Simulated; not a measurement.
# Be7B2, r2SCAN: a self-consistent calculation at fixed positions

Program: an electronic-structure code (development build), plane waves with its own PAW datasets. The cell is a crystal's, with a point defect. It was generated, and needn't be a real material.

## Input

Lengths are in Å, energies in eV and positions fractional. Keys for the starting density, mixing and convergence are left out.

```yaml
crystal:
  lattice:
    - [3.357898, 0.008547, 0.002879]
    - [0.008547, 3.347993, -0.000242]
    - [0.006025, -0.000507, 7.043412]
  atoms:
    - { symbol: Be, position: [0.997765, 0.041716, 0.993885] }
    - { symbol: Be, position: [0.504146, 0.535852, 0.994606] }
    - { symbol: Be, position: [0.498434, 0.999337, 0.516821] }
    - { symbol: B, position: [0.014345, 0.493088, 0.174347] }
    - { symbol: B, position: [0.509926, 0.021228, 0.84671] }
    - { symbol: Be, position: [0.989071, 0.021782, 0.307935] }
    - { symbol: Be, position: [0.491724, 0.449614, 0.304312] }
    - { symbol: Be, position: [0.493318, 0.478621, 0.731221] }
    - { symbol: Be, position: [0.996821, 0.988858, 0.719897] }
kpoints:
  mp_grid: { grid: [5, 5, 3], shift: [0.0, 0.5, 0.5] }
magnetization:
  spin_polarized: false
scf:
  occupations: { method: fermi_dirac }
  lower_state_search: "off"
hamiltonian:
  pseudopotentials: { kind: paw }
  xc: r2scan
basis:
  ecutwfc: 500
```

## Result

- Free energy: -964.1938 eV per cell, -107.1326 eV per atom (its zero depends on the PAW datasets)
- Energy extrapolated to zero smearing: -964.1713 eV per cell
- Valence electrons: 20
- k-points at the start of the run: 38
- Spin: not polarised

Electrons near each atom are the smooth valence density's integral over a sphere (radii in Å: Be 1.31, B 1.15). The spheres may overlap, only waves up to 11 Å⁻¹ are summed, and the values aren't ionic charges.

| Atom | Electrons |
|---|---|
| Be 1 | 2.53 |
| Be 2 | 2.56 |
| Be 3 | 2.07 |
| B 4 | 3.14 |
| B 5 | 3.36 |
| Be 6 | 2.35 |
| Be 7 | 2.35 |
| Be 8 | 2.58 |
| Be 9 | 2.44 |

Long-wave Fourier components of the smooth valence density, as its integral over the cell times exp(-iG·r), in electrons:

| h k l | d, Å | Re | Im |
|---|---|---|---|
| 0 0 1 | 7.043 | 2.71 | 0.19 |
| 0 0 2 | 3.522 | -2.06 | 0.78 |
| 1 0 0 | 3.358 | -0.75 | -0.03 |
| 0 1 0 | 3.348 | 0.72 | -0.82 |
| 1 0 1 | 3.033 | 0.13 | -2.72 |
| 1 0 -1 | 3.029 | 0.53 | 2.75 |
| 0 1 -1 | 3.024 | -0.33 | -2.70 |
| 0 1 1 | 3.024 | -0.60 | 2.59 |
| 1 0 2 | 2.432 | -0.53 | -1.66 |
| 1 0 -2 | 2.428 | -0.21 | 1.77 |
| 0 1 -2 | 2.427 | 0.19 | -1.41 |
| 0 1 2 | 2.426 | 0.58 | 1.88 |
| 1 1 0 | 2.377 | -0.58 | 0.28 |
| 1 -1 0 | 2.365 | -0.59 | 0.15 |

This state isn't known to be the ground state.
